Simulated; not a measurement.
# K2Pb2Si2O8, r2SCAN: a self-consistent calculation at fixed positions

Program: an electronic-structure code (development build), plane waves with its own PAW datasets. The cell is a known structure type with other elements put in, at an estimated volume. It was generated, and needn't be a real material.

## Input

Lengths are in Å, energies in eV and positions fractional. Keys for the starting density, mixing and convergence are left out.

```yaml
crystal:
  lattice:
    - [2.699134, 4.675034, 0.0]
    - [-2.699134, 4.675034, 0.0]
    - [0.0, 0.0, 9.113306]
  atoms:
    - { symbol: K, position: [0.0, 0.0, 0.25] }
    - { symbol: K, position: [0.0, 0.0, 0.75] }
    - { symbol: Pb, position: [0.33333, 0.33334, 0.0594] }
    - { symbol: Pb, position: [0.66667, 0.66666, 0.5594] }
    - { symbol: Si, position: [0.33333, 0.33334, 0.4416] }
    - { symbol: Si, position: [0.66667, 0.66666, 0.9416] }
    - { symbol: O, position: [0.616, 0.395, 0.0] }
    - { symbol: O, position: [0.989, 0.616, 0.0] }
    - { symbol: O, position: [0.395, 0.989, 0.0] }
    - { symbol: O, position: [0.011, 0.605, 0.5] }
    - { symbol: O, position: [0.605, 0.384, 0.5] }
    - { symbol: O, position: [0.384, 0.011, 0.5] }
    - { symbol: O, position: [0.33333, 0.33334, 0.26] }
    - { symbol: O, position: [0.66667, 0.66666, 0.76] }
kpoints:
  mp_grid: { grid: [4, 4, 2], shift: [0.0, 0.0, 0.0] }
magnetization:
  spin_polarized: false
scf:
  occupations: { method: fermi_dirac }
  lower_state_search: "off"
hamiltonian:
  pseudopotentials: { kind: paw }
  xc: r2scan
basis:
  ecutwfc: 500
```

## Result

- Free energy: -32747.8922 eV per cell, -2339.1352 eV per atom (its zero depends on the PAW datasets)
- Energy extrapolated to zero smearing: -32747.8453 eV per cell
- Valence electrons: 102
- k-points at the start of the run: 8
- Spin: not polarised

Electrons near each atom are the smooth valence density's integral over a sphere (radii in Å: K 1.40, Pb 1.40, Si 1.40, O 0.95). The spheres may overlap, only waves up to 11 Å⁻¹ are summed, and the values aren't ionic charges.

| Atom | Electrons |
|---|---|
| K 1 | 7.81 |
| K 2 | 7.81 |
| Pb 3 | 13.90 |
| Pb 4 | 13.90 |
| Si 5 | 6.14 |
| Si 6 | 6.14 |
| O 7 | 5.98 |
| O 8 | 5.98 |
| O 9 | 5.98 |
| O 10 | 5.98 |
| O 11 | 5.98 |
| O 12 | 5.98 |
| O 13 | 5.99 |
| O 14 | 5.99 |

Long-wave Fourier components of the smooth valence density, as its integral over the cell times exp(-iG·r), in electrons:

| h k l | d, Å | Re | Im |
|---|---|---|---|
| 0 1 0 | 4.675 | -10.2 | 0.00 |
| 1 0 0 | 4.675 | -10.2 | 0.00 |
| 1 1 0 | 4.675 | -10.2 | 0.00 |
| 0 0 2 | 4.557 | 26.4 | -9.69 |
| 0 1 1 | 4.160 | -16.3 | -10.8 |
| 0 1 -1 | 4.160 | 16.3 | -10.8 |
| 1 0 1 | 4.160 | -16.3 | -10.8 |
| 1 0 -1 | 4.160 | 16.3 | -10.8 |
| 1 1 1 | 4.160 | 16.3 | 10.8 |
| 1 1 -1 | 4.160 | -16.3 | 10.8 |
| 0 1 2 | 3.263 | -17.8 | 4.11 |
| 0 1 -2 | 3.263 | -17.8 | -4.11 |
| 1 0 2 | 3.263 | -17.8 | 4.11 |
| 1 0 -2 | 3.263 | -17.8 | -4.11 |

This state isn't known to be the ground state.
